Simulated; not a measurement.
# Cl4S4Hg6, r2SCAN: a self-consistent calculation at fixed positions

Program: an electronic-structure code (development build), plane waves with its own PAW datasets. The cell is a crystal's, with a point defect. It was generated, and needn't be a real material. It carries a charge of -2 e.

## Input

Lengths are in Å, energies in eV and positions fractional. Keys for the starting density, mixing and convergence are left out.

```yaml
crystal:
  lattice:
    - [-4.496861, 4.486975, 4.79171]
    - [4.341323, -4.358235, 4.507432]
    - [4.442556, 4.30393, -4.662971]
  atoms:
    - { symbol: Cl, position: [0.041842, 0.038745, 0.041764] }
    - { symbol: Cl, position: [0.499937, 0.001665, 0.462687] }
    - { symbol: Cl, position: [0.461292, 0.50211, 0.003808] }
    - { symbol: S, position: [0.001403, 0.45118, 0.502771] }
    - { symbol: S, position: [0.545115, 0.53882, 0.539574] }
    - { symbol: Cl, position: [0.490857, 0.991809, 0.960368] }
    - { symbol: S, position: [0.958332, 0.499302, 0.995637] }
    - { symbol: S, position: [0.997298, 0.965696, 0.49221] }
    - { symbol: Hg, position: [0.244793, 0.545442, 0.290813] }
    - { symbol: Hg, position: [0.74805, 0.948659, 0.203944] }
    - { symbol: Hg, position: [0.299738, 0.254431, 0.555775] }
    - { symbol: Hg, position: [0.204153, 0.752543, 0.955496] }
    - { symbol: Hg, position: [0.547594, 0.30018, 0.244698] }
    - { symbol: Hg, position: [0.950484, 0.201792, 0.750481] }
kpoints:
  mp_grid: { grid: [3, 3, 3], shift: [0.5, 0.5, 0.0] }
magnetization:
  spin_polarized: false
scf:
  occupations: { method: fermi_dirac }
hamiltonian:
  pseudopotentials: { kind: paw }
  xc: r2scan
total_charge: -2
basis:
  ecutwfc: 500
```

## Result

- Free energy: -90911.2901 eV per cell, -6493.6636 eV per atom (its zero depends on the PAW datasets)
- Energy extrapolated to zero smearing: -90911.1755 eV per cell
- Valence electrons: 174
- k-points at the start of the run: 14
- Spin: not polarised

Electrons near each atom are the smooth valence density's integral over a sphere (radii in Å: Cl 1.28, S 1.32, Hg 1.40). The spheres may overlap, only waves up to 11 Å⁻¹ are summed, and the values aren't ionic charges.

| Atom | Electrons |
|---|---|
| Cl 1 | 6.24 |
| Cl 2 | 6.24 |
| Cl 3 | 6.25 |
| S 4 | 5.21 |
| S 5 | 5.37 |
| Cl 6 | 6.41 |
| S 7 | 5.45 |
| S 8 | 5.49 |
| Hg 9 | 18.64 |
| Hg 10 | 18.71 |
| Hg 11 | 18.60 |
| Hg 12 | 18.66 |
| Hg 13 | 18.67 |
| Hg 14 | 18.67 |

Long-wave Fourier components of the smooth valence density, as the integral over the cell of the density times exp(-iG·r), in electrons:

| h k l | d, Å | Re | Im |
|---|---|---|---|
| 1 0 -1 | 6.493 | -0.92 | -24.6 |
| 1 0 0 | 6.476 | -1.88 | -24.0 |
| 0 1 -1 | 6.297 | -1.82 | 23.6 |
| 0 1 0 | 6.276 | 1.26 | -23.5 |
| 1 -1 0 | 6.247 | 0.13 | 23.7 |
| 0 0 1 | 6.175 | 3.33 | -23.4 |
| 1 1 -1 | 4.646 | -23.6 | -0.12 |
| 1 -1 1 | 4.394 | -23.7 | -0.58 |
| 1 -1 -1 | 4.390 | -24.1 | -0.46 |
| 2 0 -1 | 3.810 | 18.9 | -32.0 |
| 1 1 -2 | 3.720 | -15.9 | -33.2 |
| 1 1 0 | 3.705 | 14.8 | 31.8 |
| 2 -1 -1 | 3.690 | -16.2 | 32.3 |
| 2 -1 0 | 3.688 | -14.0 | 33.6 |

This state isn't known to be the ground state.
